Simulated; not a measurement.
# Cs2LiAlF6, BLYP: a self-consistent calculation at fixed positions

Program: an electronic-structure code (development build), plane waves with its own PAW datasets. The cell is a known structure type with other elements put in, at an estimated volume. It was generated, and needn't be a real material.

## Input

Lengths are in Å, energies in eV and positions fractional. Keys for the starting density, mixing and convergence are left out.

```yaml
crystal:
  lattice:
    - [0.0, 4.021001, 4.021001]
    - [4.021001, 0.0, 4.021001]
    - [4.021001, 4.021001, 0.0]
  atoms:
    - { symbol: Cs, position: [0.25, 0.25, 0.25] }
    - { symbol: Cs, position: [0.75, 0.75, 0.75] }
    - { symbol: Li, position: [0.5, 0.5, 0.5] }
    - { symbol: Al, position: [0.0, 0.0, 0.0] }
    - { symbol: F, position: [0.7689, 0.2311, 0.2311] }
    - { symbol: F, position: [0.2311, 0.7689, 0.2311] }
    - { symbol: F, position: [0.2311, 0.7689, 0.7689] }
    - { symbol: F, position: [0.7689, 0.2311, 0.7689] }
    - { symbol: F, position: [0.2311, 0.2311, 0.7689] }
    - { symbol: F, position: [0.7689, 0.7689, 0.2311] }
kpoints:
  mp_grid: { grid: [4, 4, 4], shift: [0.0, 0.0, 0.0] }
magnetization:
  spin_polarized: false
scf:
  occupations: { method: methfessel_paxton, width: 0.1085 }
  lower_state_search: "off"
hamiltonian:
  pseudopotentials: { kind: paw }
  xc: blyp
basis:
  ecutwfc: 420
```

## Result

- Free energy: -17003.0435 eV per cell, -1700.3043 eV per atom (its zero depends on the PAW datasets)
- Energy extrapolated to zero smearing: -17003.0435 eV per cell
- Valence electrons: 66
- k-points at the start of the run: 8
- Spin: not polarised

Electrons near each atom are the smooth valence density's integral over a sphere (radii in Å: Cs 1.40, Li 1.40, Al 1.40, F 0.96). The spheres may overlap, only waves up to 11 Å⁻¹ are summed, and the values aren't ionic charges.

| Atom | Electrons |
|---|---|
| Cs 1 | 6.81 |
| Cs 2 | 6.81 |
| Li 3 | 2.82 |
| Al 4 | 3.98 |
| F 5 | 6.78 |
| F 6 | 6.78 |
| F 7 | 6.78 |
| F 8 | 6.78 |
| F 9 | 6.78 |
| F 10 | 6.78 |

Long-wave Fourier components of the smooth valence density, as the integral over the cell of the density times exp(-iG·r), in electrons:

| h k l | d, Å | Re | Im |
|---|---|---|---|
| 0 0 1 | 4.643 | 3.61 | 0.00 |
| 0 1 0 | 4.643 | 3.61 | 0.00 |
| 1 0 0 | 4.643 | 3.61 | 0.00 |
| 1 1 1 | 4.643 | 3.61 | 0.00 |
| 0 1 1 | 4.021 | 6.18 | 0.00 |
| 1 0 1 | 4.021 | 6.18 | 0.00 |
| 1 1 0 | 4.021 | 6.18 | 0.00 |
| 0 1 -1 | 2.843 | -2.69 | 0.00 |
| 1 0 -1 | 2.843 | -2.69 | 0.00 |
| 1 1 2 | 2.843 | -2.69 | 0.00 |
| 1 -1 0 | 2.843 | -2.69 | 0.00 |
| 1 2 1 | 2.843 | -2.69 | 0.00 |
| 2 1 1 | 2.843 | -2.69 | 0.00 |
| 0 1 2 | 2.425 | -2.64 | 0.00 |

This state isn't known to be the ground state.
